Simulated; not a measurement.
# Ir2V2, a composed functional: a self-consistent calculation at fixed positions

Program: an electronic-structure code (development build), plane waves with its own PAW datasets. The cell matches entry 2310908 of the Crystallography Open Database, at 1.011 times its volume per atom.

## Input

Lengths are in Å, energies in eV and positions fractional. Keys for the starting density, mixing and convergence are left out.

```yaml
crystal:
  lattice:
    - [3.901422, 0.0, 0.0]
    - [0.0, 3.901422, 0.0]
    - [0.0, 0.0, 3.664546]
  atoms:
    - { symbol: Ir, position: [0.0, 0.0, 0.0] }
    - { symbol: V, position: [0.0, 0.5, 0.5] }
    - { symbol: V, position: [0.5, 0.0, 0.5] }
    - { symbol: Ir, position: [0.5, 0.5, 0.0] }
kpoints:
  mp_grid: { grid: [5, 5, 5], shift: [0.0, 0.0, 0.0] }
magnetization:
  spin_polarized: false
scf:
  occupations: { method: fermi_dirac }
  lower_state_search: "off"
hamiltonian:
  pseudopotentials: { kind: paw }
  xc: { exchange: { rpbe: 0.4, pbe: 0.6 }, correlation: pbe }
basis:
  ecutwfc: 420
```

## Result

- Free energy: -29711.8089 eV per cell, -7427.9522 eV per atom (its zero depends on the PAW datasets)
- Energy extrapolated to zero smearing: -29711.7416 eV per cell
- Valence electrons: 60
- k-points at the start of the run: 18
- Spin: not polarised

Electrons near each atom are the smooth valence density's integral over a sphere (radii in Å: Ir 1.40, V 1.40). The spheres may overlap, only waves up to 11 Å⁻¹ are summed, and the values aren't ionic charges.

| Atom | Electrons |
|---|---|
| Ir 1 | 16.19 |
| V 2 | 12.48 |
| V 3 | 12.48 |
| Ir 4 | 16.19 |

Long-wave Fourier components of the smooth valence density, as its integral over the cell times exp(-iG·r), in electrons:

| h k l | d, Å | Re | Im |
|---|---|---|---|
| 0 0 1 | 3.664 | 4.51 | 0.00 |
| 1 1 0 | 2.759 | 2.62 | 0.00 |
| 1 -1 0 | 2.759 | 2.62 | 0.00 |
| 1 1 1 | 2.204 | 25.9 | 0.00 |
| 1 1 -1 | 2.204 | 25.9 | 0.00 |
| 1 -1 1 | 2.204 | 25.9 | 0.00 |
| 1 -1 -1 | 2.204 | 25.9 | 0.00 |
| 0 2 0 | 1.951 | 21.7 | 0.00 |
| 2 0 0 | 1.951 | 21.7 | 0.00 |
| 0 0 2 | 1.832 | 19.5 | 0.00 |
| 0 2 1 | 1.722 | -1.01 | 0.00 |
| 0 2 -1 | 1.722 | -1.01 | 0.00 |
| 2 0 1 | 1.722 | -1.01 | 0.00 |
| 2 0 -1 | 1.722 | -1.01 | 0.00 |

This state isn't known to be the ground state.
